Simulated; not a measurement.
# Ga2H2Sr, HSE06 with spin-orbit coupling: a self-consistent calculation at fixed positions

Program: an electronic-structure code (development build), plane waves with its own PAW datasets. The cell is strained, with displaced atoms. It was generated, and needn't be a real material.

## Input

Lengths are in Å, energies in eV and positions fractional. Keys for the starting density, mixing and convergence are left out.

```yaml
crystal:
  lattice:
    - [2.203111, 3.914404, 0.026868]
    - [-2.251377, 3.942271, 0.012602]
    - [0.015259, 0.024374, 4.936027]
  atoms:
    - { symbol: Ga, position: [0.331607, 0.332174, 0.458717] }
    - { symbol: Ga, position: [0.658599, 0.67397, 0.537749] }
    - { symbol: H, position: [0.333119, 0.341208, 0.108385] }
    - { symbol: H, position: [0.664054, 0.664255, 0.889266] }
    - { symbol: Sr, position: [0.998276, 0.005758, 0.996678] }
kpoints:
  mp_grid: { grid: [3, 3, 2], shift: [0, 0, 0] }
magnetization:
  noncollinear: true
  spin_orbit: true
scf:
  occupations: { method: fermi_dirac, width: 0.0143 }
hamiltonian:
  pseudopotentials: { kind: paw_fr }
  xc: hse06
basis:
  ecutwfc: 420
```

## Result

The hybrid ran on the mesh above. Its free energy and density were then corrected to a 5×5×4 mesh, by adding the change that a PBE run showed between the two meshes.

- Free energy: -11145.5981 eV per cell, -2229.1196 eV per atom (its zero depends on the PAW datasets)
- Valence electrons: 38
- k-points at the start of the run: 10
- Spin: spinor wavefunctions, with every site's spin moment under 0.01 μB

Electrons near each atom are the smooth valence density's integral over a sphere (radii in Å: Ga 1.40, H 0.66, Sr 1.40). The spheres may overlap, only waves up to 11 Å⁻¹ are summed, and the values aren't ionic charges.

| Atom | Electrons |
|---|---|
| Ga 1 | 12.09 |
| Ga 2 | 12.09 |
| H 3 | 0.66 |
| H 4 | 0.66 |
| Sr 5 | 7.94 |

Long-wave Fourier components of the smooth valence density, as its integral over the cell times exp(-iG·r), in electrons:

| h k l | d, Å | Re | Im |
|---|---|---|---|
| 0 0 1 | 4.936 | -13.3 | -0.08 |
| 1 1 0 | 3.928 | -5.25 | -0.27 |
| 0 1 0 | 3.896 | -4.77 | -0.01 |
| 1 0 0 | 3.854 | -5.56 | -0.27 |
| 1 1 1 | 3.089 | 18.0 | 0.27 |
| 0 1 -1 | 3.059 | 17.3 | -0.65 |
| 1 1 -1 | 3.059 | 8.45 | -0.20 |
| 0 1 1 | 3.057 | 7.81 | -0.10 |
| 1 0 1 | 3.053 | 8.64 | 0.35 |
| 1 0 -1 | 3.022 | 17.8 | 0.21 |
| 0 0 2 | 2.468 | 18.1 | 0.47 |
| 1 2 0 | 2.270 | 19.2 | -0.33 |
| 2 1 0 | 2.245 | 19.1 | 0.59 |
| 1 -1 0 | 2.227 | 18.9 | 0.91 |

This state isn't known to be the ground state.
